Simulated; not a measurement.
# CrO2, r2SCAN: a self-consistent calculation at fixed positions

Program: an electronic-structure code (development build), plane waves with its own PAW datasets. The system is an isolated atom, molecule or cluster in a periodic box.

## Input

Lengths are in Å, energies in eV and positions fractional. Keys for the starting density, mixing and convergence are left out.

```yaml
crystal:
  lattice:
    - [8.644502, 0.0, 0.0]
    - [0.0, 8.564295, 0.0]
    - [0.0, 0.0, 10.098315]
  atoms:
    - { symbol: Cr, position: [0.557323884, 0.449383414, 0.541998167], spin: 3 }
    - { symbol: O, position: [0.442676116, 0.553178104, 0.621054152] }
    - { symbol: O, position: [0.525065522, 0.446821896, 0.378945848] }
kpoints:
  mp_grid: { grid: [1, 1, 1], shift: [0.0, 0.0, 0.0] }
magnetization:
  spin_polarized: true
scf:
  occupations: { method: fermi_dirac }
hamiltonian:
  pseudopotentials: { kind: paw }
  xc: r2scan
basis:
  ecutwfc: 500
```

## Result

- Free energy: -4515.7347 eV per cell, -1505.2449 eV per atom (its zero depends on the PAW datasets)
- Energy extrapolated to zero smearing: -4515.7337 eV per cell
- Valence electrons: 26
- k-points at the start of the run: 1
- Spin: collinear
- Total spin moment of the cell: about 2.0 μB

Electrons near each atom are the smooth valence density's integral over a sphere (radii in Å: Cr 1.40, O 0.95). The spheres may overlap, only waves up to 11 Å⁻¹ are summed, and the values aren't ionic charges. The spin moments are the program's own, from other spheres that don't overlap.

| Atom | Electrons | Spin moment, μB |
|---|---|---|
| Cr 1 | 15.01 | 1.30 |
| O 2 | 5.73 | -0.12 |
| O 3 | 5.58 | -0.18 |

Long-wave Fourier components of the smooth valence density, as its integral over the cell times exp(-iG·r), in electrons:

| h k l | d, Å | Re | Im |
|---|---|---|---|
| 0 0 1 | 10.098 | -21.2 | 3.21 |
| 1 0 0 | 8.645 | -23.6 | 3.13 |
| 0 1 0 | 8.564 | -23.5 | -3.85 |
| 1 0 1 | 6.567 | 20.3 | -5.91 |
| 1 0 -1 | 6.567 | 18.2 | -0.52 |
| 0 1 1 | 6.532 | 17.4 | 0.67 |
| 0 1 -1 | 6.532 | 20.9 | 6.53 |
| 1 1 0 | 6.084 | 23.4 | 0.71 |
| 1 -1 0 | 6.084 | 19.1 | -6.46 |
| 1 1 1 | 5.211 | -18.5 | 2.60 |
| 1 1 -1 | 5.211 | -19.9 | -3.37 |
| 1 -1 1 | 5.211 | -18.1 | 8.22 |
| 1 -1 -1 | 5.211 | -13.0 | 4.33 |
| 0 0 2 | 5.049 | 10.5 | -5.63 |

This state isn't known to be the ground state.
